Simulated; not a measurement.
# Os3I, PBE: a self-consistent calculation at fixed positions

Program: an electronic-structure code (development build), plane waves with its own PAW datasets. The cell is a known structure type with other elements put in, then strained and with its atoms displaced. It was generated, and needn't be a real material.

## Input

Lengths are in Å, energies in eV and positions fractional. Keys for the starting density, mixing and convergence are left out.

```yaml
crystal:
  lattice:
    - [4.229112, -0.031712, -0.017228]
    - [-0.031712, 4.524325, 0.092967]
    - [-0.017228, 0.092967, 4.234085]
  atoms:
    - { symbol: Os, position: [0.960601, 0.512162, 0.469181] }
    - { symbol: Os, position: [0.46259, 0.001839, 0.450331] }
    - { symbol: Os, position: [0.47388, 0.451033, 0.958854] }
    - { symbol: I, position: [0.978378, 0.029593, 0.005217] }
kpoints:
  mp_grid: { grid: [4, 4, 4], shift: [0.0, 0.0, 0.0] }
magnetization:
  spin_polarized: false
scf:
  occupations: { method: fermi_dirac }
  lower_state_search: "off"
hamiltonian:
  pseudopotentials: { kind: paw }
  xc: pbe
basis:
  ecutwfc: 420
```

## Result

- Free energy: -41658.7875 eV per cell, -10414.6969 eV per atom (its zero depends on the PAW datasets)
- Energy extrapolated to zero smearing: -41658.7006 eV per cell
- Valence electrons: 65
- k-points at the start of the run: 36
- Spin: not polarised

Electrons near each atom are the smooth valence density's integral over a sphere (radii in Å: Os 1.40, I 1.40). The spheres may overlap, only waves up to 11 Å⁻¹ are summed, and the values aren't ionic charges.

| Atom | Electrons |
|---|---|
| Os 1 | 14.42 |
| Os 2 | 14.48 |
| Os 3 | 14.49 |
| I 4 | 14.98 |

Long-wave Fourier components of the smooth valence density, as its integral over the cell times exp(-iG·r), in electrons:

| h k l | d, Å | Re | Im |
|---|---|---|---|
| 0 1 0 | 4.521 | 1.12 | -5.33 |
| 0 0 1 | 4.231 | 1.13 | -3.30 |
| 1 0 0 | 4.229 | 0.75 | -0.09 |
| 0 1 1 | 3.157 | 2.50 | -9.09 |
| 1 -1 0 | 3.110 | 1.06 | -3.42 |
| 1 1 0 | 3.067 | 0.26 | 0.10 |
| 0 1 -1 | 3.026 | 0.98 | -1.50 |
| 1 0 -1 | 3.003 | 0.84 | 1.32 |
| 1 0 1 | 2.980 | 1.25 | -1.80 |
| 1 -1 -1 | 2.549 | 29.7 | 0.50 |
| 1 1 1 | 2.511 | 26.9 | 10.5 |
| 1 -1 1 | 2.466 | 27.2 | 10.5 |
| 1 1 -1 | 2.456 | 29.2 | 0.58 |
| 0 2 0 | 2.260 | 24.6 | -0.20 |

This state isn't known to be the ground state.
